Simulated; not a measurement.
# Te2OsSc6, PBE: a self-consistent calculation at fixed positions

Program: an electronic-structure code (development build), plane waves with its own PAW datasets. The cell is strained, with displaced atoms. It was generated, and needn't be a real material.

## Input

Lengths are in Å, energies in eV and positions fractional. Keys for the starting density, mixing and convergence are left out.

```yaml
crystal:
  lattice:
    - [7.601745, -0.014721, 0.026968]
    - [-3.813621, 6.60633, -0.017879]
    - [0.013663, -0.002571, 3.865189]
  atoms:
    - { symbol: Te, position: [0.333005, 0.694054, 0.994682] }
    - { symbol: Te, position: [0.682432, 0.333663, 0.977238] }
    - { symbol: Os, position: [0.009431, 0.001289, 0.476835] }
    - { symbol: Sc, position: [0.596711, 0.989643, 0.514746] }
    - { symbol: Sc, position: [0.364862, 0.37593, 0.503597] }
    - { symbol: Sc, position: [0.017934, 0.615543, 0.494699] }
    - { symbol: Sc, position: [0.240211, 0.010695, 0.969683] }
    - { symbol: Sc, position: [0.776704, 0.77058, 0.027343] }
    - { symbol: Sc, position: [0.025902, 0.244817, 0.020982] }
kpoints:
  mp_grid: { grid: [3, 3, 5], shift: [0.5, 0.0, 0.5] }
magnetization:
  spin_polarized: false
scf:
  occupations: { method: fermi_dirac }
  lower_state_search: "off"
hamiltonian:
  pseudopotentials: { kind: paw }
  xc: pbe
basis:
  ecutwfc: 420
```

## Result

- Free energy: -38165.0514 eV per cell, -4240.5613 eV per atom (its zero depends on the PAW datasets)
- Energy extrapolated to zero smearing: -38164.9195 eV per cell
- Valence electrons: 114
- k-points at the start of the run: 23
- Spin: not polarised

Electrons near each atom are the smooth valence density's integral over a sphere (radii in Å: Te 1.40, Os 1.40, Sc 1.40). The spheres may overlap, only waves up to 11 Å⁻¹ are summed, and the values aren't ionic charges.

| Atom | Electrons |
|---|---|
| Te 1 | 14.34 |
| Te 2 | 14.25 |
| Os 3 | 15.09 |
| Sc 4 | 9.55 |
| Sc 5 | 9.56 |
| Sc 6 | 9.57 |
| Sc 7 | 9.88 |
| Sc 8 | 9.76 |
| Sc 9 | 9.81 |

Long-wave Fourier components of the smooth valence density, as its integral over the cell times exp(-iG·r), in electrons:

| h k l | d, Å | Re | Im |
|---|---|---|---|
| 0 1 0 | 6.599 | 9.11 | 0.44 |
| 1 -1 0 | 6.598 | 3.95 | -0.76 |
| 1 0 0 | 6.576 | 8.46 | -4.72 |
| 0 0 1 | 3.865 | 11.0 | 0.10 |
| 1 -2 0 | 3.814 | 18.1 | 6.40 |
| 1 1 0 | 3.801 | 13.1 | 0.38 |
| 2 -1 0 | 3.801 | 20.9 | -5.27 |
| 1 -1 1 | 3.345 | -6.90 | -4.92 |
| 1 0 1 | 3.340 | -6.73 | -2.36 |
| 0 1 -1 | 3.337 | -9.02 | 0.71 |
| 0 1 1 | 3.333 | -6.02 | -0.39 |
| 1 -1 -1 | 3.325 | -11.7 | 2.92 |
| 1 0 -1 | 3.324 | -8.48 | 5.92 |
| 0 2 0 | 3.300 | -1.97 | 3.46 |

This state isn't known to be the ground state.
